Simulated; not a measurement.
# Zr15P16, a composed functional: a self-consistent calculation at fixed positions

Program: an electronic-structure code (development build), plane waves with its own PAW datasets. The cell is a crystal's, with a point defect. It was generated, and needn't be a real material.

## Input

Lengths are in Å, energies in eV and positions fractional. Keys for the starting density, mixing and convergence are left out.

```yaml
crystal:
  lattice:
    - [-5.38196, 10.850449, 5.428657]
    - [5.359874, 0.031415, 5.343741]
    - [5.361774, 5.400374, 0.029515]
  atoms:
    - { symbol: Zr, position: [0.984759, 0.000481, 0.984968] }
    - { symbol: Zr, position: [0.996802, 0.992416, 0.481453] }
    - { symbol: Zr, position: [0.003857, 0.533763, 0.974674] }
    - { symbol: Zr, position: [0.001016, 0.532405, 0.491787] }
    - { symbol: Zr, position: [0.254991, 0.259426, 0.02367] }
    - { symbol: Zr, position: [0.238315, 0.262502, 0.515503] }
    - { symbol: Zr, position: [0.250665, 0.78061, 0.989506] }
    - { symbol: Zr, position: [0.264317, 0.732723, 0.506156] }
    - { symbol: Zr, position: [0.491395, 0.51754, 0.989394] }
    - { symbol: Zr, position: [0.502482, 0.51596, 0.49572] }
    - { symbol: Zr, position: [0.49031, 0.013516, 0.998199] }
    - { symbol: Zr, position: [0.501402, 0.965903, 0.503941] }
    - { symbol: Zr, position: [0.741501, 0.763134, 0.508278] }
    - { symbol: Zr, position: [0.747582, 0.269849, 0.006231] }
    - { symbol: Zr, position: [0.744792, 0.237493, 0.50377] }
    - { symbol: P, position: [0.130263, 0.376291, 0.211676] }
    - { symbol: P, position: [0.124575, 0.374022, 0.733333] }
    - { symbol: P, position: [0.101624, 0.856788, 0.268663] }
    - { symbol: P, position: [0.114351, 0.881286, 0.777348] }
    - { symbol: P, position: [0.369246, 0.597714, 0.24379] }
    - { symbol: P, position: [0.378115, 0.60357, 0.756002] }
    - { symbol: P, position: [0.37217, 0.105952, 0.260812] }
    - { symbol: P, position: [0.37679, 0.118005, 0.745062] }
    - { symbol: P, position: [0.620653, 0.863868, 0.292674] }
    - { symbol: P, position: [0.63672, 0.873753, 0.725956] }
    - { symbol: P, position: [0.622771, 0.410319, 0.207086] }
    - { symbol: P, position: [0.634568, 0.41157, 0.737935] }
    - { symbol: P, position: [0.855331, 0.079845, 0.315752] }
    - { symbol: P, position: [0.88295, 0.127848, 0.74631] }
    - { symbol: P, position: [0.864876, 0.615906, 0.250506] }
    - { symbol: P, position: [0.8586, 0.600141, 0.781071] }
kpoints:
  mp_grid: { grid: [2, 3, 3], shift: [0.5, 0.5, 0.0] }
magnetization:
  spin_polarized: false
scf:
  occupations: { method: fermi_dirac, width: 0.0951 }
  lower_state_search: "off"
hamiltonian:
  pseudopotentials: { kind: paw }
  xc: { exchange: { rpbe: 0.28, pbe: 0.72 }, correlation: lyp }
total_charge: 2
basis:
  ecutwfc: 420
```

## Result

- Free energy: -74938.8612 eV per cell, -2417.3826 eV per atom (its zero depends on the PAW datasets)
- Energy extrapolated to zero smearing: -74938.6386 eV per cell
- Valence electrons: 258
- k-points at the start of the run: 9
- Spin: not polarised

Electrons near each atom are the smooth valence density's integral over a sphere (radii in Å: Zr 1.40, P 1.39). The spheres may overlap, only waves up to 11 Å⁻¹ are summed, and the values aren't ionic charges.

| Atom | Electrons |
|---|---|
| Zr 1 | 10.08 |
| Zr 2 | 10.05 |
| Zr 3 | 9.99 |
| Zr 4 | 10.10 |
| Zr 5 | 10.13 |
| Zr 6 | 10.08 |
| Zr 7 | 10.00 |
| Zr 8 | 9.97 |
| Zr 9 | 10.12 |
| Zr 10 | 10.00 |
| Zr 11 | 9.88 |
| Zr 12 | 10.14 |
| Zr 13 | 10.43 |
| Zr 14 | 10.06 |
| Zr 15 | 9.98 |
| P 16 | 4.82 |
| P 17 | 4.84 |
| P 18 | 4.98 |
| P 19 | 4.87 |
| P 20 | 4.86 |
| P 21 | 5.02 |
| P 22 | 4.83 |
| P 23 | 4.77 |
| P 24 | 4.92 |
| P 25 | 4.85 |
| P 26 | 4.58 |
| P 27 | 4.77 |
| P 28 | 4.99 |
| P 29 | 4.66 |
| P 30 | 4.58 |
| P 31 | 4.76 |

Long-wave Fourier components of the smooth valence density, as its integral over the cell times exp(-iG·r), in electrons:

| h k l | d, Å | Re | Im |
|---|---|---|---|
| 1 0 0 | 12.482 | -1.66 | -9.70 |
| 1 0 1 | 6.482 | 0.71 | -11.9 |
| 0 1 1 | 6.475 | -4.16 | -14.8 |
| 0 1 0 | 6.433 | -1.87 | -0.35 |
| 2 0 0 | 6.241 | 8.46 | 2.55 |
| 1 1 1 | 6.224 | 13.3 | -0.84 |
| 0 0 1 | 6.179 | -11.2 | 3.03 |
| 1 -1 0 | 6.176 | -5.06 | 2.50 |
| 2 0 1 | 5.405 | 8.81 | 5.19 |
| 1 -1 -1 | 5.366 | -8.36 | -10.5 |
| 1 1 0 | 5.350 | 8.76 | 1.50 |
| 2 1 1 | 4.962 | 4.07 | 6.74 |
| 2 -1 0 | 4.932 | 2.36 | -12.8 |
| 1 0 -1 | 4.913 | 1.21 | -11.9 |

This state isn't known to be the ground state.
